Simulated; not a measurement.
# Pt2Cu2O2S2, r2SCAN: a self-consistent calculation at fixed positions

Program: an electronic-structure code (development build), plane waves with its own PAW datasets. The cell is a known structure type with other elements put in, at an estimated volume. It was generated, and needn't be a real material.

## Input

Lengths are in Å, energies in eV and positions fractional. Keys for the starting density, mixing and convergence are left out.

```yaml
crystal:
  lattice:
    - [3.58390069, 0.0, 0.0]
    - [0.0, 3.58390069, 0.0]
    - [0.0, 0.0, 7.70635547]
  atoms:
    - { symbol: Pt, position: [0.25, 0.25, 0.1444] }
    - { symbol: Pt, position: [0.75, 0.75, 0.8556] }
    - { symbol: Cu, position: [0.25, 0.75, 0.5] }
    - { symbol: Cu, position: [0.75, 0.25, 0.5] }
    - { symbol: O, position: [0.25, 0.75, 0.0] }
    - { symbol: O, position: [0.75, 0.25, 0.0] }
    - { symbol: S, position: [0.25, 0.25, 0.666] }
    - { symbol: S, position: [0.75, 0.75, 0.334] }
kpoints:
  mp_grid: { grid: [5, 5, 3], shift: [0.0, 0.0, 0.0] }
magnetization:
  spin_polarized: true
scf:
  occupations: { method: fermi_dirac }
hamiltonian:
  pseudopotentials: { kind: paw }
  xc: r2scan
basis:
  ecutwfc: 500
```

## Result

- Free energy: -41276.7002 eV per cell, -5159.5875 eV per atom (its zero depends on the PAW datasets)
- Energy extrapolated to zero smearing: -41276.6066 eV per cell
- Valence electrons: 98
- k-points at the start of the run: 12
- Spin: collinear, with every site's spin moment under 0.01 μB

Electrons near each atom are the smooth valence density's integral over a sphere (radii in Å: Pt 1.40, Cu 1.40, O 0.95, S 1.32). The spheres may overlap, only waves up to 11 Å⁻¹ are summed, and the values aren't ionic charges.

| Atom | Electrons |
|---|---|
| Pt 1 | 16.98 |
| Pt 2 | 16.98 |
| Cu 3 | 19.36 |
| Cu 4 | 19.36 |
| O 5 | 5.63 |
| O 6 | 5.63 |
| S 7 | 5.69 |
| S 8 | 5.69 |

Long-wave Fourier components of the smooth valence density, as its integral over the cell times exp(-iG·r), in electrons:

| h k l | d, Å | Re | Im |
|---|---|---|---|
| 0 0 1 | 7.706 | -9.77 | 0.00 |
| 0 0 2 | 3.853 | 32.0 | 0.00 |
| 0 1 1 | 3.250 | -13.1 | 0.00 |
| 0 1 -1 | 3.250 | 13.1 | 0.00 |
| 1 0 1 | 3.250 | -13.1 | 0.00 |
| 1 0 -1 | 3.250 | 13.1 | 0.00 |
| 0 1 2 | 2.624 | -21.8 | 0.00 |
| 0 1 -2 | 2.624 | 21.8 | 0.00 |
| 1 0 2 | 2.624 | -21.8 | 0.00 |
| 1 0 -2 | 2.624 | 21.8 | 0.00 |
| 0 0 3 | 2.569 | -32.2 | 0.00 |
| 1 1 0 | 2.534 | 12.5 | 0.00 |
| 1 -1 0 | 2.534 | -12.5 | 0.00 |
| 1 1 1 | 2.407 | -27.5 | 0.00 |

This state isn't known to be the ground state.
